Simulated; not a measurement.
# La2Sb2, PBEsol: a self-consistent calculation at fixed positions

Program: an electronic-structure code (development build), plane waves with its own PAW datasets. The cell is disordered. It was generated, and needn't be a real material.

## Input

Lengths are in Å, energies in eV and positions fractional. Keys for the starting density, mixing and convergence are left out.

```yaml
crystal:
  lattice:
    - [4.758834, 0.166424, 1.052949]
    - [-0.372859, 6.046798, 0.163215]
    - [0.432053, -0.429506, 5.086271]
  atoms:
    - { symbol: La, position: [0.330605, 0.488555, 0.433872] }
    - { symbol: La, position: [0.923479, 0.775677, 0.055184] }
    - { symbol: Sb, position: [0.541563, 0.101134, 0.815184] }
    - { symbol: Sb, position: [0.147356, 0.007381, 0.508259] }
kpoints:
  mp_grid: { grid: [4, 3, 4], shift: [0.0, 0.5, 0.0] }
magnetization:
  spin_polarized: false
scf:
  occupations: { method: gaussian, width: 0.0957 }
  lower_state_search: "off"
hamiltonian:
  pseudopotentials: { kind: paw }
  xc: pbesol
basis:
  ecutwfc: 420
```

## Result

- Free energy: -25139.0929 eV per cell, -6284.7732 eV per atom (its zero depends on the PAW datasets)
- Energy extrapolated to zero smearing: -25139.0803 eV per cell
- Valence electrons: 52
- k-points at the start of the run: 26
- Spin: not polarised

Electrons near each atom are the smooth valence density's integral over a sphere (radii in Å: La 1.40, Sb 1.40). The spheres may overlap, only waves up to 11 Å⁻¹ are summed, and the values aren't ionic charges.

| Atom | Electrons |
|---|---|
| La 1 | 8.24 |
| La 2 | 8.27 |
| Sb 3 | 13.07 |
| Sb 4 | 13.28 |

Long-wave Fourier components of the smooth valence density, as its integral over the cell times exp(-iG·r), in electrons:

| h k l | d, Å | Re | Im |
|---|---|---|---|
| 0 1 0 | 6.049 | 16.4 | -0.73 |
| 0 0 1 | 4.888 | -7.02 | 6.35 |
| 1 0 0 | 4.662 | -1.49 | -9.21 |
| 1 0 1 | 4.012 | -6.53 | 7.21 |
| 0 1 -1 | 3.916 | -8.69 | -6.73 |
| 0 1 1 | 3.697 | 6.00 | 13.4 |
| 1 -1 0 | 3.696 | 3.18 | -11.6 |
| 1 1 0 | 3.689 | 0.06 | 9.43 |
| 1 -1 1 | 3.423 | -5.57 | -11.2 |
| 1 1 1 | 3.269 | -14.1 | 5.59 |
| 0 2 0 | 3.024 | 11.4 | -7.31 |
| 1 0 -1 | 2.967 | -1.26 | 20.7 |
| 1 1 -1 | 2.701 | -5.50 | 13.9 |
| 0 2 -1 | 2.642 | -19.8 | -3.98 |

This state isn't known to be the ground state.
